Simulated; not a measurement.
# Si, a composed functional: a self-consistent calculation at fixed positions

Program: an electronic-structure code (development build), plane waves with its own PAW datasets. The system is an isolated atom, molecule or cluster in a periodic box.

## Input

Lengths are in Å, energies in eV and positions fractional. Keys for the starting density, mixing and convergence are left out.

```yaml
crystal:
  lattice:
    - [11.531876, 0.0, 0.0]
    - [0.0, 8.334285, 0.0]
    - [0.0, 0.0, 10.045024]
  atoms:
    - { symbol: Si, position: [0.454882, 0.603382, 0.45275] }
kpoints:
  mp_grid: { grid: [1, 1, 1], shift: [0.0, 0.0, 0.0] }
magnetization:
  spin_polarized: false
scf:
  occupations: { method: fermi_dirac }
  lower_state_search: "off"
hamiltonian:
  pseudopotentials: { kind: paw }
  xc: { exchange: { pbe: 0.12, slater: 0.88 }, correlation: lyp }
basis:
  ecutwfc: 420
```

## Result

- Free energy: -594.5203 eV per cell, -594.5203 eV per atom (its zero depends on the PAW datasets)
- Energy extrapolated to zero smearing: -594.3293 eV per cell
- Valence electrons: 4
- k-points at the start of the run: 1
- Spin: not polarised

Electrons near each atom are the smooth valence density's integral over a sphere (radii in Å: Si 1.40). The spheres may overlap, only waves up to 11 Å⁻¹ are summed, and the values aren't ionic charges.

| Atom | Electrons |
|---|---|
| Si 1 | 2.53 |

Long-wave Fourier components of the smooth valence density, as its integral over the cell times exp(-iG·r), in electrons:

| h k l | d, Å | Re | Im |
|---|---|---|---|
| 1 0 0 | 11.532 | -3.46 | -1.01 |
| 0 0 1 | 10.045 | -3.34 | -1.02 |
| 0 1 0 | 8.334 | -2.62 | 1.99 |
| 1 0 1 | 7.574 | 2.64 | 1.73 |
| 1 0 -1 | 7.574 | 3.15 | -0.04 |
| 1 1 0 | 6.755 | 2.78 | -1.07 |
| 1 -1 0 | 6.755 | 1.77 | 2.39 |
| 0 1 1 | 6.414 | 2.71 | -1.00 |
| 0 1 -1 | 6.414 | 1.69 | -2.34 |
| 2 0 0 | 5.766 | 2.25 | 1.43 |
| 1 1 1 | 5.605 | -2.61 | 0.18 |
| 1 1 -1 | 5.605 | -2.06 | 1.61 |
| 1 -1 1 | 5.605 | -0.88 | -2.47 |
| 1 -1 -1 | 5.605 | -2.11 | -1.56 |

This state isn't known to be the ground state.
